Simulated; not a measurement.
# Br8PdGe2, r2SCAN: a self-consistent calculation at fixed positions

Program: an electronic-structure code (development build), plane waves with its own PAW datasets. The cell is a known structure type with other elements put in, at an estimated volume. It was generated, and needn't be a real material.

## Input

Lengths are in Å, energies in eV and positions fractional. Keys for the starting density, mixing and convergence are left out.

```yaml
crystal:
  lattice:
    - [6.394314, 4.075807, 0.0]
    - [6.394314, -4.075807, 0.0]
    - [0.567585, 0.0, -7.260397]
  atoms:
    - { symbol: Br, position: [0.32913, 0.90189, 0.84934] }
    - { symbol: Br, position: [0.09811, 0.67087, 0.15066] }
    - { symbol: Br, position: [0.67087, 0.09811, 0.15066] }
    - { symbol: Br, position: [0.90189, 0.32913, 0.84934] }
    - { symbol: Br, position: [0.38762, 0.38762, 0.7043] }
    - { symbol: Br, position: [0.61238, 0.61238, 0.2957] }
    - { symbol: Pd, position: [0.0, 0.0, 0.0] }
    - { symbol: Br, position: [0.166, 0.166, 0.3671] }
    - { symbol: Br, position: [0.834, 0.834, 0.6329] }
    - { symbol: Ge, position: [0.21083, 0.21083, 0.6681] }
    - { symbol: Ge, position: [0.78917, 0.78917, 0.3319] }
kpoints:
  mp_grid: { grid: [3, 3, 3], shift: [0.0, 0.0, 0.5] }
magnetization:
  spin_polarized: false
scf:
  occupations: { method: fermi_dirac }
  lower_state_search: "off"
hamiltonian:
  pseudopotentials: { kind: paw }
  xc: r2scan
basis:
  ecutwfc: 500
```

## Result

- Free energy: -37938.9549 eV per cell, -3448.9959 eV per atom (its zero depends on the PAW datasets)
- Energy extrapolated to zero smearing: -37938.8006 eV per cell
- Valence electrons: 102
- k-points at the start of the run: 10
- Spin: not polarised

Electrons near each atom are the smooth valence density's integral over a sphere (radii in Å: Br 1.40, Pd 1.40, Ge 1.40). The spheres may overlap, only waves up to 11 Å⁻¹ are summed, and the values aren't ionic charges.

| Atom | Electrons |
|---|---|
| Br 1 | 6.12 |
| Br 2 | 6.12 |
| Br 3 | 6.12 |
| Br 4 | 6.12 |
| Br 5 | 6.06 |
| Br 6 | 6.06 |
| Pd 7 | 17.31 |
| Br 8 | 6.07 |
| Br 9 | 6.07 |
| Ge 10 | 13.01 |
| Ge 11 | 13.01 |

Long-wave Fourier components of the smooth valence density, as its integral over the cell times exp(-iG·r), in electrons:

| h k l | d, Å | Re | Im |
|---|---|---|---|
| 0 0 1 | 7.260 | 6.47 | 0.00 |
| 0 1 0 | 6.868 | 23.5 | 0.00 |
| 1 0 0 | 6.868 | 23.5 | 0.00 |
| 1 1 0 | 6.375 | -6.90 | 0.00 |
| 0 1 1 | 5.097 | 35.4 | 0.00 |
| 1 0 1 | 5.097 | 35.4 | 0.00 |
| 1 1 1 | 4.987 | 39.1 | 0.00 |
| 0 1 -1 | 4.888 | -8.91 | 0.00 |
| 1 0 -1 | 4.888 | -8.91 | 0.00 |
| 1 1 -1 | 4.615 | 19.1 | 0.00 |
| 1 -1 0 | 4.076 | 37.7 | 0.00 |
| 1 2 0 | 3.768 | -6.44 | 0.00 |
| 2 1 0 | 3.768 | -6.44 | 0.00 |
| 0 0 2 | 3.630 | -9.45 | 0.00 |

This state isn't known to be the ground state.
